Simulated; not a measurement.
# PbTiGa3, a composed functional: a self-consistent calculation at fixed positions

Program: an electronic-structure code (development build), plane waves with its own PAW datasets. The cell is a known structure type with other elements put in, at an estimated volume. It was generated, and needn't be a real material.

## Input

Lengths are in Å, energies in eV and positions fractional. Keys for the starting density, mixing and convergence are left out.

```yaml
crystal:
  lattice:
    - [4.49822, 0.0, 0.0]
    - [0.0, 4.49822, 0.0]
    - [0.0, 0.0, 4.49822]
  atoms:
    - { symbol: Pb, position: [0.0, 0.0, 0.0] }
    - { symbol: Ti, position: [0.5, 0.5, 0.5] }
    - { symbol: Ga, position: [0.0, 0.5, 0.5] }
    - { symbol: Ga, position: [0.5, 0.0, 0.5] }
    - { symbol: Ga, position: [0.5, 0.5, 0.0] }
kpoints:
  mp_grid: { grid: [4, 4, 4], shift: [0.0, 0.0, 0.0] }
magnetization:
  spin_polarized: false
scf:
  occupations: { method: fermi_dirac }
  lower_state_search: "off"
hamiltonian:
  pseudopotentials: { kind: paw }
  xc: { exchange: { rpw86: 0.26, b88: 0.74 }, correlation: lyp }
basis:
  ecutwfc: 420
```

## Result

- Free energy: -25845.2788 eV per cell, -5169.0558 eV per atom (its zero depends on the PAW datasets)
- Energy extrapolated to zero smearing: -25845.2200 eV per cell
- Valence electrons: 65
- k-points at the start of the run: 10
- Spin: not polarised

Electrons near each atom are the smooth valence density's integral over a sphere (radii in Å: Pb 1.40, Ti 1.40, Ga 1.40). The spheres may overlap, only waves up to 11 Å⁻¹ are summed, and the values aren't ionic charges.

| Atom | Electrons |
|---|---|
| Pb 1 | 12.04 |
| Ti 2 | 11.97 |
| Ga 3 | 12.48 |
| Ga 4 | 12.48 |
| Ga 5 | 12.48 |

Long-wave Fourier components of the smooth valence density, as its integral over the cell times exp(-iG·r), in electrons:

| h k l | d, Å | Re | Im |
|---|---|---|---|
| 0 0 1 | 4.498 | -10.2 | 0.00 |
| 0 1 0 | 4.498 | -10.2 | 0.00 |
| 1 0 0 | 4.498 | -10.2 | 0.00 |
| 0 1 1 | 3.181 | 6.32 | 0.00 |
| 0 1 -1 | 3.181 | 6.32 | 0.00 |
| 1 0 1 | 3.181 | 6.32 | 0.00 |
| 1 0 -1 | 3.181 | 6.32 | 0.00 |
| 1 1 0 | 3.181 | 6.32 | 0.00 |
| 1 -1 0 | 3.181 | 6.32 | 0.00 |
| 1 1 1 | 2.597 | 24.9 | 0.00 |
| 1 1 -1 | 2.597 | 24.9 | 0.00 |
| 1 -1 1 | 2.597 | 24.9 | 0.00 |
| 1 -1 -1 | 2.597 | 24.9 | 0.00 |
| 0 0 2 | 2.249 | 33.4 | 0.00 |

This state isn't known to be the ground state.
